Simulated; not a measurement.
# Sr2N4H8, a composed functional: a self-consistent calculation at fixed positions

Program: an electronic-structure code (development build), plane waves with its own PAW datasets. The cell is strained, with displaced atoms. It was generated, and needn't be a real material.

## Input

Lengths are in Å, energies in eV and positions fractional. Keys for the starting density, mixing and convergence are left out.

```yaml
crystal:
  lattice:
    - [-0.013295, 5.454475, -0.061578]
    - [5.490164, -0.013295, -0.001266]
    - [2.739701, 2.782213, -5.502654]
  atoms:
    - { symbol: Sr, position: [0.995491, 0.997698, 0.996884] }
    - { symbol: Sr, position: [0.75058, 0.246978, 0.501391] }
    - { symbol: "N", position: [0.241586, 0.236807, 0.520475] }
    - { symbol: "N", position: [0.990404, 0.492006, 0.01685] }
    - { symbol: "N", position: [0.511968, 0.008547, 0.980422] }
    - { symbol: "N", position: [0.75744, 0.763955, 0.477553] }
    - { symbol: H, position: [0.857817, 0.699301, 0.603524] }
    - { symbol: H, position: [0.447291, 0.78489, 0.099209] }
    - { symbol: H, position: [0.539524, 0.697915, 0.60474] }
    - { symbol: H, position: [0.449925, 0.098803, 0.101963] }
    - { symbol: H, position: [0.890649, 0.548698, 0.902301] }
    - { symbol: H, position: [0.302549, 0.14408, 0.39644] }
    - { symbol: H, position: [0.210303, 0.549801, 0.898613] }
    - { symbol: H, position: [0.298611, 0.461294, 0.398139] }
kpoints:
  mp_grid: { grid: [4, 4, 4], shift: [0.5, 0.0, 0.0] }
magnetization:
  spin_polarized: false
scf:
  occupations: { method: fermi_dirac, width: 0.0562 }
  lower_state_search: "off"
hamiltonian:
  pseudopotentials: { kind: paw }
  xc: { exchange: { pbe: 0.86, b88: 0.14 }, correlation: lyp }
basis:
  ecutwfc: 420
```

## Result

- Free energy: -8763.1793 eV per cell, -625.9414 eV per atom (its zero depends on the PAW datasets)
- Energy extrapolated to zero smearing: -8763.1793 eV per cell
- Valence electrons: 48
- k-points at the start of the run: 32
- Spin: not polarised

Electrons near each atom are the smooth valence density's integral over a sphere (radii in Å: Sr 1.40, N 1.02, H 0.66). The spheres may overlap, only waves up to 11 Å⁻¹ are summed, and the values aren't ionic charges.

| Atom | Electrons |
|---|---|
| Sr 1 | 8.06 |
| Sr 2 | 8.05 |
| N 3 | 5.08 |
| N 4 | 5.13 |
| N 5 | 5.11 |
| N 6 | 5.06 |
| H 7 | 0.79 |
| H 8 | 0.83 |
| H 9 | 0.87 |
| H 10 | 0.90 |
| H 11 | 0.88 |
| H 12 | 0.86 |
| H 13 | 0.87 |
| H 14 | 0.81 |

Long-wave Fourier components of the smooth valence density, as its integral over the cell times exp(-iG·r), in electrons:

| h k l | d, Å | Re | Im |
|---|---|---|---|
| 0 0 1 | 5.470 | 0.06 | 0.23 |
| 1 0 1 | 4.925 | 6.45 | -5.88 |
| 0 1 1 | 4.908 | 6.15 | 6.64 |
| 0 1 0 | 4.906 | 6.66 | -6.11 |
| 1 0 0 | 4.837 | 6.21 | 6.54 |
| 1 -1 0 | 3.878 | -0.05 | 0.36 |
| 1 1 1 | 3.860 | -0.03 | 0.34 |
| 1 -1 1 | 3.188 | -6.87 | -0.04 |
| 1 1 2 | 3.178 | -6.92 | 0.21 |
| 1 -1 -1 | 3.141 | -6.85 | 0.00 |
| 1 1 0 | 3.130 | -6.79 | 0.32 |
| 1 0 2 | 3.063 | 4.50 | 5.05 |
| 0 1 2 | 3.038 | 4.58 | -4.35 |
| 0 1 -1 | 3.037 | 4.17 | 4.69 |

This state isn't known to be the ground state.
